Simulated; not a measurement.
# S4Li2Nb2F, r2SCAN: a self-consistent calculation at fixed positions

Program: an electronic-structure code (development build), plane waves with its own PAW datasets. The cell is a crystal's, with a point defect. It was generated, and needn't be a real material.

## Input

Lengths are in Å, energies in eV and positions fractional. Keys for the starting density, mixing and convergence are left out.

```yaml
crystal:
  lattice:
    - [1.728808, 2.971685, 0.005074]
    - [-1.743662, 2.980261, 0.055458]
    - [-0.195123, 0.135345, 13.062091]
  atoms:
    - { symbol: S, position: [0.322084, 0.333618, 0.13171] }
    - { symbol: S, position: [0.638818, 0.66548, 0.632017] }
    - { symbol: S, position: [0.348477, 0.332056, 0.368532] }
    - { symbol: S, position: [0.647562, 0.651025, 0.879743] }
    - { symbol: Li, position: [0.04791, 0.97347, 0.998086] }
    - { symbol: Li, position: [0.012766, 0.986851, 0.496392] }
    - { symbol: Nb, position: [0.996034, 0.994671, 0.25829], spin: 1.0 }
    - { symbol: Nb, position: [0.01351, 0.950535, 0.740542], spin: -1.0 }
    - { symbol: F, position: [0.319051, 0.389253, 0.911726] }
kpoints:
  mp_grid: { grid: [6, 6, 2], shift: [0.0, 0.0, 0.5] }
magnetization:
  spin_polarized: true
scf:
  occupations: { method: cold, width: 0.2456 }
hamiltonian:
  pseudopotentials: { kind: paw }
  xc: r2scan
basis:
  ecutwfc: 500
```

## Result

- Free energy: -13976.7341 eV per cell, -1552.9705 eV per atom (its zero depends on the PAW datasets)
- Energy extrapolated to zero smearing: -13976.7363 eV per cell
- Valence electrons: 63
- k-points at the start of the run: 36
- Spin: collinear
- Total spin moment of the cell: about -0.2 μB

Electrons near each atom are the smooth valence density's integral over a sphere (radii in Å: S 1.32, Li 1.40, Nb 1.40, F 0.96). The spheres may overlap, only waves up to 11 Å⁻¹ are summed, and the values aren't ionic charges. The spin moments are the program's own, from other spheres that don't overlap.

| Atom | Electrons | Spin moment, μB |
|---|---|---|
| S 1 | 5.45 | 0.00 |
| S 2 | 5.61 | -0.01 |
| S 3 | 5.61 | 0.00 |
| S 4 | 5.73 | -0.03 |
| Li 5 | 2.90 | 0.00 |
| Li 6 | 2.71 | 0.00 |
| Nb 7 | 11.36 | 0.00 |
| Nb 8 | 11.37 | -0.06 |
| F 9 | 6.84 | -0.05 |

Long-wave Fourier components of the smooth valence density, as its integral over the cell times exp(-iG·r), in electrons:

| h k l | d, Å | Re | Im |
|---|---|---|---|
| 0 0 1 | 13.056 | 4.78 | 3.32 |
| 0 0 2 | 6.528 | -14.9 | 5.89 |
| 0 0 3 | 4.352 | 3.18 | 6.64 |
| 0 0 4 | 3.264 | 2.91 | 5.89 |
| 0 1 0 | 3.004 | 7.23 | -0.92 |
| 1 0 0 | 2.993 | 8.77 | -6.44 |
| 1 1 0 | 2.975 | 11.1 | 6.38 |
| 0 1 1 | 2.951 | -10.7 | -5.39 |
| 1 0 -1 | 2.926 | 0.25 | -2.95 |
| 1 1 1 | 2.914 | 0.65 | 3.48 |
| 1 0 1 | 2.907 | -5.09 | -6.00 |
| 0 1 -1 | 2.905 | 1.71 | -0.39 |
| 1 1 -1 | 2.888 | -4.92 | 3.94 |
| 0 1 2 | 2.767 | -6.64 | -6.41 |

This state isn't known to be the ground state.
